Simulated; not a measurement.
# PbCe2Ga3, r2SCAN: a self-consistent calculation at fixed positions

Program: an electronic-structure code (development build), plane waves with its own PAW datasets. The system is an isolated atom, molecule or cluster in a periodic box.

## Input

Lengths are in Å, energies in eV and positions fractional. Keys for the starting density, mixing and convergence are left out.

```yaml
crystal:
  lattice:
    - [14.169975, 0.0, 0.0]
    - [0.0, 14.169975, 0.0]
    - [0.0, 0.0, 14.169975]
  atoms:
    - { symbol: Pb, position: [0.5, 0.5, 0.5] }
    - { symbol: Ce, position: [0.58702395, 0.650729844, 0.660519448] }
    - { symbol: Ga, position: [0.698340852, 0.540613786, 0.5] }
    - { symbol: Ce, position: [0.324737714, 0.581958984, 0.660519448] }
    - { symbol: Ga, position: [0.436002158, 0.692075041, 0.5] }
    - { symbol: Ga, position: [0.436028387, 0.38919796, 0.660519448] }
kpoints:
  mp_grid: { grid: [1, 1, 1], shift: [0.0, 0.0, 0.0] }
magnetization:
  spin_polarized: false
scf:
  occupations: { method: fermi_dirac }
  lower_state_search: standard
hamiltonian:
  pseudopotentials: { kind: paw }
  xc: r2scan
basis:
  ecutwfc: 500
```

## Result

- Free energy: -36461.2191 eV per cell, -6076.8699 eV per atom (its zero depends on the PAW datasets)
- Energy extrapolated to zero smearing: -36460.7444 eV per cell
- Valence electrons: 77
- k-points at the start of the run: 1
- Spin: not polarised

Electrons near each atom are the smooth valence density's integral over a sphere (radii in Å: Pb 1.40, Ce 1.40, Ga 1.40). The spheres may overlap, only waves up to 11 Å⁻¹ are summed, and the values aren't ionic charges.

| Atom | Electrons |
|---|---|
| Pb 1 | 12.05 |
| Ce 2 | 9.29 |
| Ga 3 | 11.64 |
| Ce 4 | 9.27 |
| Ga 5 | 11.73 |
| Ga 6 | 11.64 |

Long-wave Fourier components of the smooth valence density, as its integral over the cell times exp(-iG·r), in electrons:

| h k l | d, Å | Re | Im |
|---|---|---|---|
| 0 0 1 | 14.170 | -58.2 | 29.6 |
| 0 1 0 | 14.170 | -56.7 | 21.5 |
| 1 0 0 | 14.170 | -56.2 | -2.20 |
| 0 1 1 | 10.020 | 38.4 | -39.3 |
| 0 1 -1 | 10.020 | 48.0 | 3.09 |
| 1 0 1 | 10.020 | 50.0 | -23.9 |
| 1 0 -1 | 10.020 | 34.9 | 19.4 |
| 1 1 0 | 10.020 | 38.4 | -15.3 |
| 1 -1 0 | 10.020 | 41.0 | 13.3 |
| 1 1 1 | 8.181 | -35.5 | 30.5 |
| 1 1 -1 | 8.181 | -24.8 | 5.12 |
| 1 -1 1 | 8.181 | -39.0 | 9.87 |
| 1 -1 -1 | 8.181 | -21.1 | -25.2 |
| 0 0 2 | 7.085 | 23.2 | -28.4 |

This state isn't known to be the ground state.
